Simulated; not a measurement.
# Fe4H4O8, r2SCAN: a self-consistent calculation at fixed positions

Program: an electronic-structure code (development build), plane waves with its own PAW datasets. The cell matches entry 9002159 of the Crystallography Open Database, at 0.973 times its volume per atom.

## Input

Lengths are in Å, energies in eV and positions fractional. Keys for the starting density, mixing and convergence are left out.

```yaml
crystal:
  lattice:
    - [9.8287185, 0.0, 0.0]
    - [0.0, 2.98738978, 0.0]
    - [0.0, 0.0, 4.54182734]
  atoms:
    - { symbol: Fe, position: [0.1459, 0.25, 0.9511] }
    - { symbol: Fe, position: [0.3541, 0.75, 0.4511] }
    - { symbol: Fe, position: [0.6459, 0.25, 0.5489] }
    - { symbol: Fe, position: [0.8541, 0.75, 0.0489] }
    - { symbol: H, position: [0.895, 0.25, 0.589] }
    - { symbol: H, position: [0.605, 0.75, 0.089] }
    - { symbol: H, position: [0.395, 0.25, 0.911] }
    - { symbol: H, position: [0.105, 0.75, 0.411] }
    - { symbol: O, position: [0.8006, 0.25, 0.286] }
    - { symbol: O, position: [0.6994, 0.75, 0.786] }
    - { symbol: O, position: [0.3006, 0.25, 0.214] }
    - { symbol: O, position: [0.1994, 0.75, 0.714] }
    - { symbol: O, position: [0.9501, 0.25, 0.791] }
    - { symbol: O, position: [0.5499, 0.75, 0.291] }
    - { symbol: O, position: [0.4501, 0.25, 0.709] }
    - { symbol: O, position: [0.0499, 0.75, 0.209] }
kpoints:
  mp_grid: { grid: [2, 6, 4], shift: [0.0, 0.5, 0.0] }
magnetization:
  spin_polarized: false
scf:
  occupations: { method: fermi_dirac, width: 0.0678 }
  lower_state_search: "off"
hamiltonian:
  pseudopotentials: { kind: paw }
  xc: r2scan
basis:
  ecutwfc: 500
```

## Result

- Free energy: -22551.8685 eV per cell, -1409.4918 eV per atom (its zero depends on the PAW datasets)
- Energy extrapolated to zero smearing: -22551.7822 eV per cell
- Valence electrons: 116
- k-points at the start of the run: 18
- Spin: not polarised

Electrons near each atom are the smooth valence density's integral over a sphere (radii in Å: Fe 1.40, H 0.66, O 0.95). The spheres may overlap, only waves up to 11 Å⁻¹ are summed, and the values aren't ionic charges.

| Atom | Electrons |
|---|---|
| Fe 1 | 16.20 |
| Fe 2 | 16.20 |
| Fe 3 | 16.20 |
| Fe 4 | 16.20 |
| H 5 | 0.84 |
| H 6 | 0.84 |
| H 7 | 0.84 |
| H 8 | 0.84 |
| O 9 | 5.70 |
| O 10 | 5.70 |
| O 11 | 5.70 |
| O 12 | 5.70 |
| O 13 | 5.78 |
| O 14 | 5.78 |
| O 15 | 5.78 |
| O 16 | 5.78 |

Long-wave Fourier components of the smooth valence density, as its integral over the cell times exp(-iG·r), in electrons:

| h k l | d, Å | Re | Im |
|---|---|---|---|
| 2 0 0 | 4.914 | -13.4 | 0.00 |
| 1 0 1 | 4.123 | 31.9 | 0.00 |
| 1 0 -1 | 4.123 | 31.9 | 0.00 |
| 2 0 1 | 3.336 | 12.9 | 0.00 |
| 2 0 -1 | 3.336 | -12.9 | 0.00 |
| 3 0 1 | 2.657 | -31.2 | 0.00 |
| 3 0 -1 | 2.657 | -31.2 | 0.00 |
| 2 1 0 | 2.553 | -19.2 | 0.00 |
| 2 -1 0 | 2.553 | 19.2 | 0.00 |
| 0 1 1 | 2.496 | 13.0 | 0.00 |
| 0 1 -1 | 2.496 | -13.0 | 0.00 |
| 4 0 0 | 2.457 | -26.7 | 0.00 |
| 1 1 1 | 2.419 | -32.6 | 0.00 |
| 1 1 -1 | 2.419 | -32.6 | 0.00 |

This state isn't known to be the ground state.
